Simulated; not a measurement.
# TbCoSb, a composed functional +U: a self-consistent calculation at fixed positions

Program: an electronic-structure code (development build), plane waves with its own PAW datasets. The cell is a known structure type with other elements put in, then strained and with its atoms displaced. It was generated, and needn't be a real material.

## Input

Lengths are in Å, energies in eV and positions fractional. Keys for the starting density, mixing and convergence are left out.

```yaml
crystal:
  lattice:
    - [-0.017955, 3.150945, 3.109796]
    - [3.11303, 0.049703, 3.042138]
    - [3.162384, 3.132641, 0.000349]
  symmetry: { detect: false, time_reversal: true }
  atoms:
    - { symbol: Tb, position: [0.502192, 0.521796, 0.476914] }
    - { symbol: Co, position: [0.255767, 0.252694, 0.262903] }
    - { symbol: Sb, position: [0.009153, 0.981673, 0.997437] }
kpoints:
  mp_grid: { grid: [5, 5, 5], shift: [0.0, 0.0, 0.5] }
magnetization:
  spin_polarized: false
scf:
  occupations: { method: fermi_dirac, width: 0.0138 }
hamiltonian:
  pseudopotentials: { kind: paw }
  xc:
    exchange: { pbe: { weight: 1.0, kappa: 0.583, mu: 0.1628 } }
    correlation: pbesol
  hubbard:
    projectors: all-electron-ortho-atomic
    sites:
      - { species: Co, l: d, u_eff: 2.63 }
      - { species: Tb, l: f, u_eff: 3.42 }
basis:
  ecutwfc: 420
```

## Result

- Free energy: -21422.6300 eV per cell, -7140.8767 eV per atom (its zero depends on the PAW datasets)
- Energy extrapolated to zero smearing: -21422.6283 eV per cell
- Valence electrons: 51
- k-points at the start of the run: 63
- Spin: not polarised

Electrons near each atom are the smooth valence density's integral over a sphere (radii in Å: Tb 1.40, Co 1.39, Sb 1.40). The spheres may overlap, only waves up to 11 Å⁻¹ are summed, and the values aren't ionic charges.

| Atom | Electrons |
|---|---|
| Tb 1 | 17.02 |
| Co 2 | 16.98 |
| Sb 3 | 13.33 |

Eigenvalues of the Hubbard occupation matrices (for one spin):

- Tb 1 4f: 0.05 0.07 0.07 1.00 1.00 1.00 1.00
- Co 2 3d: 0.77 0.78 0.83 0.85 0.85

Long-wave Fourier components of the smooth valence density, as its integral over the cell times exp(-iG·r), in electrons:

| h k l | d, Å | Re | Im |
|---|---|---|---|
| 1 0 0 | 3.635 | -3.47 | -14.3 |
| 1 1 1 | 3.606 | -1.11 | 14.5 |
| 0 0 1 | 3.605 | -3.95 | -15.5 |
| 0 1 0 | 3.530 | -3.09 | -10.8 |
| 0 1 1 | 3.146 | 8.21 | 2.58 |
| 1 0 1 | 3.116 | 8.11 | 2.70 |
| 1 1 0 | 3.075 | 7.86 | -0.56 |
| 1 1 2 | 2.226 | 25.4 | -0.44 |
| 1 0 -1 | 2.223 | 25.6 | -1.39 |
| 2 1 1 | 2.213 | 25.5 | -1.82 |
| 1 -1 0 | 2.203 | 25.3 | -0.27 |
| 1 2 1 | 2.175 | 24.9 | -1.54 |
| 0 1 -1 | 2.165 | 24.7 | -1.06 |
| 0 1 2 | 1.905 | 0.02 | 8.69 |

This state isn't known to be the ground state.
